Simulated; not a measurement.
# LaPb3, PBE: a self-consistent calculation at fixed positions

Program: an electronic-structure code (development build), plane waves with its own PAW datasets. The cell is strained, with displaced atoms. It was generated, and needn't be a real material.

## Input

Lengths are in Å, energies in eV and positions fractional. Keys for the starting density, mixing and convergence are left out.

```yaml
crystal:
  lattice:
    - [5.032789, -0.02711, 0.08276]
    - [-0.02711, 4.961317, -0.073444]
    - [0.08276, -0.073444, 5.055925]
  atoms:
    - { symbol: La, position: [0.975775, 0.982778, 0.072365] }
    - { symbol: Pb, position: [0.050937, 0.492773, 0.474812] }
    - { symbol: Pb, position: [0.547713, 0.051462, 0.510729] }
    - { symbol: Pb, position: [0.510515, 0.473452, 0.010511] }
kpoints:
  mp_grid: { grid: [4, 4, 4], shift: [0.5, 0.0, 0.0] }
magnetization:
  spin_polarized: false
scf:
  occupations: { method: fermi_dirac, width: 0.1492 }
  lower_state_search: "off"
hamiltonian:
  pseudopotentials: { kind: paw }
  xc: pbe
basis:
  ecutwfc: 420
```

## Result

- Free energy: -41970.5351 eV per cell, -10492.6338 eV per atom (its zero depends on the PAW datasets)
- Energy extrapolated to zero smearing: -41970.4377 eV per cell
- Valence electrons: 53
- k-points at the start of the run: 32
- Spin: not polarised

Electrons near each atom are the smooth valence density's integral over a sphere (radii in Å: La 1.40, Pb 1.40). The spheres may overlap, only waves up to 11 Å⁻¹ are summed, and the values aren't ionic charges.

| Atom | Electrons |
|---|---|
| La 1 | 8.24 |
| Pb 2 | 12.06 |
| Pb 3 | 12.06 |
| Pb 4 | 12.04 |

Long-wave Fourier components of the smooth valence density, as its integral over the cell times exp(-iG·r), in electrons:

| h k l | d, Å | Re | Im |
|---|---|---|---|
| 0 0 1 | 5.052 | -4.21 | -4.96 |
| 1 0 0 | 5.031 | -3.71 | 1.64 |
| 0 1 0 | 4.960 | -4.05 | -4.94 |
| 1 0 1 | 3.624 | -4.32 | -2.17 |
| 0 1 -1 | 3.592 | -4.02 | 1.99 |
| 1 -1 0 | 3.550 | -3.36 | 1.17 |
| 1 1 0 | 3.514 | -1.94 | 9.59 |
| 1 0 -1 | 3.508 | -3.92 | 4.91 |
| 0 1 1 | 3.489 | -3.51 | 2.42 |
| 1 -1 1 | 2.966 | 25.2 | -5.57 |
| 1 1 1 | 2.888 | 23.4 | -5.88 |
| 1 1 -1 | 2.882 | 22.4 | -3.14 |
| 1 -1 -1 | 2.846 | 23.2 | -2.34 |
| 0 0 2 | 2.526 | 19.6 | -1.97 |

This state isn't known to be the ground state.
